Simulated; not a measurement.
# Sn6Pr2, PBE: a self-consistent calculation at fixed positions

Program: an electronic-structure code (development build), plane waves with its own PAW datasets. The cell is a known structure type with other elements put in, at an estimated volume. It was generated, and needn't be a real material.

## Input

Lengths are in Å, energies in eV and positions fractional. Keys for the starting density, mixing and convergence are left out.

```yaml
crystal:
  lattice:
    - [-4.34439035, 0.0, 0.0]
    - [0.0, -4.39296952, 0.0]
    - [0.0, 2.19648476, 10.99464231]
  atoms:
    - { symbol: Sn, position: [0.5, 0.905, 0.81] }
    - { symbol: Sn, position: [0.0, 0.265, 0.53] }
    - { symbol: Pr, position: [0.5, 0.775, 0.55], spin: 2.0 }
    - { symbol: Sn, position: [0.5, 0.155, 0.31] }
    - { symbol: Pr, position: [0.0, 0.0, 0.0], spin: 2.0 }
    - { symbol: Sn, position: [0.0, 0.632, 0.264] }
    - { symbol: Sn, position: [0.5, 0.54, 0.08] }
    - { symbol: Sn, position: [0.0, 0.394, 0.788] }
kpoints:
  mp_grid: { grid: [4, 4, 2], shift: [0.5, 0.5, 0.0] }
magnetization:
  spin_polarized: true
scf:
  occupations: { method: fermi_dirac }
hamiltonian:
  pseudopotentials: { kind: paw }
  xc: pbe
basis:
  ecutwfc: 420
```

## Result

- Free energy: -50016.1321 eV per cell, -6252.0165 eV per atom (its zero depends on the PAW datasets)
- Energy extrapolated to zero smearing: -50015.9001 eV per cell
- Valence electrons: 110
- k-points at the start of the run: 8
- Spin: collinear
- Total spin moment of the cell: about 4.4 μB

Electrons near each atom are the smooth valence density's integral over a sphere (radii in Å: Sn 1.40, Pr 1.40). The spheres may overlap, only waves up to 11 Å⁻¹ are summed, and the values aren't ionic charges. The spin moments are the program's own, from other spheres that don't overlap.

| Atom | Electrons | Spin moment, μB |
|---|---|---|
| Sn 1 | 12.43 | 0.01 |
| Sn 2 | 12.42 | 0.00 |
| Pr 3 | 10.55 | 2.03 |
| Sn 4 | 12.21 | -0.01 |
| Pr 5 | 10.56 | 2.05 |
| Sn 6 | 12.25 | -0.01 |
| Sn 7 | 12.32 | 0.01 |
| Sn 8 | 12.27 | -0.01 |

Long-wave Fourier components of the smooth valence density, as its integral over the cell times exp(-iG·r), in electrons:

| h k l | d, Å | Re | Im |
|---|---|---|---|
| 0 0 1 | 10.995 | 1.16 | -0.48 |
| 0 0 2 | 5.497 | -3.78 | 3.43 |
| 1 0 0 | 4.344 | 0.02 | 0.00 |
| 0 1 0 | 4.308 | -2.17 | -1.10 |
| 0 1 -1 | 4.308 | -2.17 | 1.10 |
| 1 0 1 | 4.040 | -2.01 | 4.04 |
| 1 0 -1 | 4.040 | -2.01 | -4.04 |
| 0 1 1 | 3.768 | -0.19 | 13.8 |
| 0 1 -2 | 3.768 | -0.18 | -13.9 |
| 0 0 3 | 3.665 | -8.26 | 3.51 |
| 1 0 2 | 3.409 | 1.10 | 1.60 |
| 1 0 -2 | 3.409 | 1.10 | -1.60 |
| 0 1 2 | 3.108 | 9.37 | 8.73 |
| 0 1 -3 | 3.108 | 9.36 | -8.73 |

This state isn't known to be the ground state. An open f shell has many self-consistent states, and a run often ends in a higher one.
